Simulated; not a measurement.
# BaC2O8Zr, a composed functional: a self-consistent calculation at fixed positions

Program: an electronic-structure code (development build), plane waves with its own PAW datasets. The cell is a known structure type with other elements put in, at an estimated volume. It was generated, and needn't be a real material.

## Input

Lengths are in Å, energies in eV and positions fractional. Keys for the starting density, mixing and convergence are left out.

```yaml
crystal:
  lattice:
    - [4.917644, 0.0, 0.0]
    - [-2.458822, 4.258805, 0.0]
    - [0.0, 0.0, 7.371515]
  atoms:
    - { symbol: Ba, position: [0.0, 0.0, 0.0] }
    - { symbol: C, position: [0.3333, 0.6667, 0.732] }
    - { symbol: C, position: [0.6667, 0.3333, 0.268] }
    - { symbol: O, position: [0.3333, 0.6667, 0.9298] }
    - { symbol: O, position: [0.6667, 0.3333, 0.0702] }
    - { symbol: Zr, position: [0.0, 0.0, 0.5] }
    - { symbol: O, position: [0.1745, 0.349, 0.6655] }
    - { symbol: O, position: [0.651, 0.8255, 0.6655] }
    - { symbol: O, position: [0.1745, 0.8255, 0.6655] }
    - { symbol: O, position: [0.349, 0.1745, 0.3345] }
    - { symbol: O, position: [0.8255, 0.651, 0.3345] }
    - { symbol: O, position: [0.8255, 0.1745, 0.3345] }
kpoints:
  mp_grid: { grid: [4, 4, 3], shift: [0.0, 0.0, 0.0] }
magnetization:
  spin_polarized: false
scf:
  occupations: { method: gaussian, width: 0.1238 }
  lower_state_search: "off"
hamiltonian:
  pseudopotentials: { kind: paw }
  xc: { exchange: { rpbe: 0.33, rpw86: 0.67 }, correlation: lda }
basis:
  ecutwfc: 420
```

## Result

- Free energy: -15466.3155 eV per cell, -1288.8596 eV per atom (its zero depends on the PAW datasets)
- Energy extrapolated to zero smearing: -15466.2808 eV per cell
- Valence electrons: 78
- k-points at the start of the run: 17
- Spin: not polarised

Electrons near each atom are the smooth valence density's integral over a sphere (radii in Å: Ba 1.40, C 1.06, O 0.95, Zr 1.40). The spheres may overlap, only waves up to 11 Å⁻¹ are summed, and the values aren't ionic charges.

| Atom | Electrons |
|---|---|
| Ba 1 | 7.36 |
| C 2 | 4.97 |
| C 3 | 4.97 |
| O 4 | 5.69 |
| O 5 | 5.69 |
| Zr 6 | 11.40 |
| O 7 | 5.90 |
| O 8 | 5.90 |
| O 9 | 5.90 |
| O 10 | 5.90 |
| O 11 | 5.90 |
| O 12 | 5.90 |

Long-wave Fourier components of the smooth valence density, as its integral over the cell times exp(-iG·r), in electrons:

| h k l | d, Å | Re | Im |
|---|---|---|---|
| 0 0 1 | 7.372 | -10.1 | 0.00 |
| 0 1 0 | 4.259 | 9.12 | 0.00 |
| 1 0 0 | 4.259 | 9.12 | 0.00 |
| 1 -1 0 | 4.259 | 9.12 | 0.00 |
| 1 0 1 | 3.688 | 7.70 | 0.00 |
| 1 0 -1 | 3.688 | -24.4 | 0.00 |
| 0 1 1 | 3.688 | -24.4 | 0.00 |
| 0 1 -1 | 3.688 | 7.70 | 0.00 |
| 1 -1 1 | 3.688 | -24.4 | 0.00 |
| 1 -1 -1 | 3.688 | 7.69 | 0.00 |
| 0 0 2 | 3.686 | -0.88 | 0.00 |
| 0 1 2 | 2.787 | 8.12 | 0.00 |
| 0 1 -2 | 2.787 | 3.81 | 0.00 |
| 1 0 2 | 2.787 | 3.81 | 0.00 |

This state isn't known to be the ground state.
